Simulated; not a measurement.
# PrMo3C, r2SCAN +U with spin-orbit coupling: a self-consistent calculation at fixed positions

Program: an electronic-structure code (development build), plane waves with its own PAW datasets. The cell is a known structure type with other elements put in, at an estimated volume. It was generated, and needn't be a real material.

## Input

Lengths are in Å, energies in eV and positions fractional. Keys for the starting density, mixing and convergence are left out.

```yaml
crystal:
  lattice:
    - [4.244549, 0.0, 0.0]
    - [0.0, 4.244549, 0.0]
    - [0.0, 0.0, 4.244549]
  atoms:
    - { symbol: Pr, position: [0.0, 0.0, 0.0] }
    - { symbol: Mo, position: [0.0, 0.5, 0.5] }
    - { symbol: Mo, position: [0.5, 0.0, 0.5] }
    - { symbol: Mo, position: [0.5, 0.5, 0.0] }
    - { symbol: C, position: [0.5, 0.5, 0.5] }
kpoints:
  mp_grid: { grid: [4, 4, 4], shift: [0.5, 0.5, 0.5] }
magnetization:
  noncollinear: true
  spin_orbit: true
scf:
  occupations: { method: methfessel_paxton, width: 0.0563 }
hamiltonian:
  pseudopotentials: { kind: paw_fr }
  xc: r2scan
  hubbard:
    projectors: all-electron-ortho-atomic
    sites: [{ species: Pr, l: f, u_eff: 6.98 }]
basis:
  ecutwfc: 500
```

## Result

- Free energy: -22065.8071 eV per cell, -4413.1614 eV per atom (its zero depends on the PAW datasets)
- Energy extrapolated to zero smearing: -22065.8067 eV per cell
- Valence electrons: 59
- k-points at the start of the run: 4
- Spin: spinor wavefunctions, with every site's spin moment under 0.01 μB

Electrons near each atom are the smooth valence density's integral over a sphere (radii in Å: Pr 1.40, Mo 1.40, C 1.06). The spheres may overlap, only waves up to 11 Å⁻¹ are summed, and the values aren't ionic charges.

| Atom | Electrons |
|---|---|
| Pr 1 | 10.79 |
| Mo 2 | 12.91 |
| Mo 3 | 12.91 |
| Mo 4 | 12.91 |
| C 5 | 4.20 |

Eigenvalues of the Hubbard occupation matrices (spin and orbital together):

- Pr 1 4f: 0.01 0.01 0.01 0.01 0.01 0.01 0.01 0.01 0.02 0.02 0.02 0.02 0.96 0.96

Long-wave Fourier components of the smooth valence density, as its integral over the cell times exp(-iG·r), in electrons:

| h k l | d, Å | Re | Im |
|---|---|---|---|
| 0 0 1 | 4.245 | -4.98 | 0.00 |
| 0 1 0 | 4.245 | -4.98 | 0.00 |
| 1 0 0 | 4.245 | -4.98 | 0.00 |
| 0 1 1 | 3.001 | 0.23 | 0.00 |
| 0 1 -1 | 3.001 | 0.23 | 0.00 |
| 1 0 1 | 3.001 | 0.23 | 0.00 |
| 1 0 -1 | 3.001 | 0.23 | 0.00 |
| 1 1 0 | 3.001 | 0.23 | 0.00 |
| 1 -1 0 | 3.001 | 0.23 | 0.00 |
| 1 1 1 | 2.451 | 20.1 | 0.00 |
| 1 1 -1 | 2.451 | 20.1 | 0.00 |
| 1 -1 1 | 2.451 | 20.1 | 0.00 |
| 1 -1 -1 | 2.451 | 20.1 | 0.00 |
| 0 0 2 | 2.122 | 18.6 | 0.00 |

A later search on this cell and these settings reached a state 344 meV per atom lower, so the state above isn't the ground state. An open f shell has many self-consistent states, and a run often ends in a higher one.
